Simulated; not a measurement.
# SbRhCdMo2As4, r2SCAN: a self-consistent calculation at fixed positions

Program: an electronic-structure code (development build), plane waves with its own PAW datasets. The cell is a stack of two films. It was generated, and needn't be a real material.

## Input

Lengths are in Å, energies in eV and positions fractional. Keys for the starting density, mixing and convergence are left out.

```yaml
crystal:
  lattice:
    - [3.914964, 0.002207, -8.6e-05]
    - [0.811443, -6.579234, 0.003156]
    - [-0.000157, -0.00344, 7.124018]
  atoms:
    - { symbol: Sb, position: [0.268021, 0.826445, 0.178388] }
    - { symbol: Rh, position: [0.743919, 0.571772, 0.207497] }
    - { symbol: Cd, position: [0.285749, 0.339869, 0.200627] }
    - { symbol: Mo, position: [0.479008, 0.32758, 0.631853] }
    - { symbol: Mo, position: [0.766357, 0.892259, 0.741761] }
    - { symbol: As, position: [0.953759, 0.577334, 0.555375] }
    - { symbol: As, position: [0.433445, 0.627943, 0.760511] }
    - { symbol: As, position: [0.061305, 0.209556, 0.870395] }
    - { symbol: As, position: [0.108414, 0.979255, 0.512867] }
kpoints:
  mp_grid: { grid: [5, 3, 3], shift: [0.0, 0.0, 0.5] }
magnetization:
  spin_polarized: true
  magnetic_field: 107.2
scf:
  occupations: { method: fermi_dirac }
hamiltonian:
  pseudopotentials: { kind: paw }
  xc: r2scan
basis:
  ecutwfc: 500
```

## Result

- Free energy: -50570.9984 eV per cell, -5618.9998 eV per atom (its zero depends on the PAW datasets)
- Energy extrapolated to zero smearing: -50570.9089 eV per cell
- Valence electrons: 140
- k-points at the start of the run: 23
- Spin: collinear
- Total spin moment of the cell: about 1.1 μB

Electrons near each atom are the smooth valence density's integral over a sphere (radii in Å: Sb 1.40, Rh 1.40, Cd 1.40, Mo 1.40, As 1.40). The spheres may overlap, only waves up to 11 Å⁻¹ are summed, and the values aren't ionic charges. The spin moments are the program's own, from other spheres that don't overlap.

| Atom | Electrons | Spin moment, μB |
|---|---|---|
| Sb 1 | 13.20 | 0.00 |
| Rh 2 | 16.50 | 0.02 |
| Cd 3 | 18.91 | 0.00 |
| Mo 4 | 12.87 | 0.26 |
| Mo 5 | 12.96 | 0.44 |
| As 6 | 14.46 | -0.01 |
| As 7 | 14.80 | -0.01 |
| As 8 | 14.06 | -0.01 |
| As 9 | 14.34 | -0.02 |

Long-wave Fourier components of the smooth valence density, as its integral over the cell times exp(-iG·r), in electrons:

| h k l | d, Å | Re | Im |
|---|---|---|---|
| 0 0 1 | 7.124 | -9.81 | 6.55 |
| 0 1 0 | 6.580 | -18.3 | 4.59 |
| 0 1 1 | 4.836 | -1.30 | 4.45 |
| 0 1 -1 | 4.831 | -0.98 | -18.4 |
| 1 0 0 | 3.886 | 6.53 | -17.5 |
| 0 0 2 | 3.562 | -30.9 | -29.1 |
| 1 1 0 | 3.540 | -1.34 | -9.04 |
| 1 0 -1 | 3.412 | 4.05 | -5.06 |
| 1 0 1 | 3.411 | -19.4 | -3.63 |
| 0 2 0 | 3.290 | -0.69 | 5.09 |
| 1 -1 0 | 3.180 | 30.2 | -6.09 |
| 1 1 1 | 3.171 | -8.52 | -0.93 |
| 1 1 -1 | 3.170 | 4.58 | -21.6 |
| 0 1 2 | 3.134 | 24.1 | 8.99 |

This state isn't known to be the ground state.
